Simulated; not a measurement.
# As4Nb4Zr4N, r2SCAN: a self-consistent calculation at fixed positions

Program: an electronic-structure code (development build), plane waves with its own PAW datasets. The cell is a crystal's, with a point defect. It was generated, and needn't be a real material.

## Input

Lengths are in Å, energies in eV and positions fractional. Keys for the starting density, mixing and convergence are left out.

```yaml
crystal:
  lattice:
    - [7.238842, 0.016783, 0.021026]
    - [0.008703, 3.715202, 0.00339]
    - [0.025456, 0.007916, 8.691014]
  atoms:
    - { symbol: As, position: [0.264496, 0.226304, 0.644465] }
    - { symbol: As, position: [0.2276, 0.741073, 0.14499] }
    - { symbol: As, position: [0.765034, 0.266799, 0.848125] }
    - { symbol: As, position: [0.739657, 0.755285, 0.361754] }
    - { symbol: Nb, position: [0.14314, 0.228247, 0.944806], spin: 1.0 }
    - { symbol: Nb, position: [0.364629, 0.7296, 0.42772], spin: 1.0 }
    - { symbol: Nb, position: [0.644925, 0.249454, 0.558954], spin: 1.0 }
    - { symbol: Nb, position: [0.847554, 0.720125, 0.061641], spin: 1.0 }
    - { symbol: Zr, position: [0.021386, 0.250645, 0.338768] }
    - { symbol: Zr, position: [0.464159, 0.758149, 0.832981] }
    - { symbol: Zr, position: [0.541063, 0.25194, 0.172767] }
    - { symbol: Zr, position: [0.954763, 0.7528, 0.669771] }
    - { symbol: "N", position: [0.055505, 0.242302, 0.608222] }
kpoints:
  mp_grid: { grid: [3, 5, 2], shift: [0.0, 0.5, 0.5] }
magnetization:
  spin_polarized: true
scf:
  occupations: { method: fermi_dirac }
hamiltonian:
  pseudopotentials: { kind: paw }
  xc: r2scan
basis:
  ecutwfc: 500
```

## Result

- Free energy: -54885.1146 eV per cell, -4221.9319 eV per atom (its zero depends on the PAW datasets)
- Energy extrapolated to zero smearing: -54884.9921 eV per cell
- Valence electrons: 165
- k-points at the start of the run: 15
- Spin: collinear, with every site's spin moment under 0.01 μB

Electrons near each atom are the smooth valence density's integral over a sphere (radii in Å: As 1.40, Nb 1.40, Zr 1.40, N 1.02). The spheres may overlap, only waves up to 11 Å⁻¹ are summed, and the values aren't ionic charges.

| Atom | Electrons |
|---|---|
| As 1 | 15.55 |
| As 2 | 14.43 |
| As 3 | 14.48 |
| As 4 | 14.53 |
| Nb 5 | 11.34 |
| Nb 6 | 11.35 |
| Nb 7 | 11.41 |
| Nb 8 | 11.32 |
| Zr 9 | 10.01 |
| Zr 10 | 9.94 |
| Zr 11 | 9.95 |
| Zr 12 | 10.38 |
| N 13 | 5.59 |

Long-wave Fourier components of the smooth valence density, as its integral over the cell times exp(-iG·r), in electrons:

| h k l | d, Å | Re | Im |
|---|---|---|---|
| 0 0 1 | 8.691 | -4.78 | 2.42 |
| 1 0 0 | 7.239 | 4.67 | 1.24 |
| 1 0 1 | 5.578 | 6.14 | 2.00 |
| 1 0 -1 | 5.546 | 5.29 | -3.25 |
| 0 0 2 | 4.345 | -1.49 | -2.89 |
| 1 0 2 | 3.735 | -19.7 | -4.99 |
| 1 0 -2 | 3.716 | 22.3 | 4.13 |
| 0 1 0 | 3.715 | -0.68 | -3.80 |
| 2 0 0 | 3.619 | -23.1 | -1.36 |
| 0 1 1 | 3.418 | 22.8 | 6.06 |
| 0 1 -1 | 3.414 | -26.4 | 0.99 |
| 2 0 1 | 3.348 | -7.21 | 0.51 |
| 2 0 -1 | 3.334 | 0.92 | -1.13 |
| 1 1 0 | 3.312 | -1.08 | -6.70 |

This state isn't known to be the ground state.
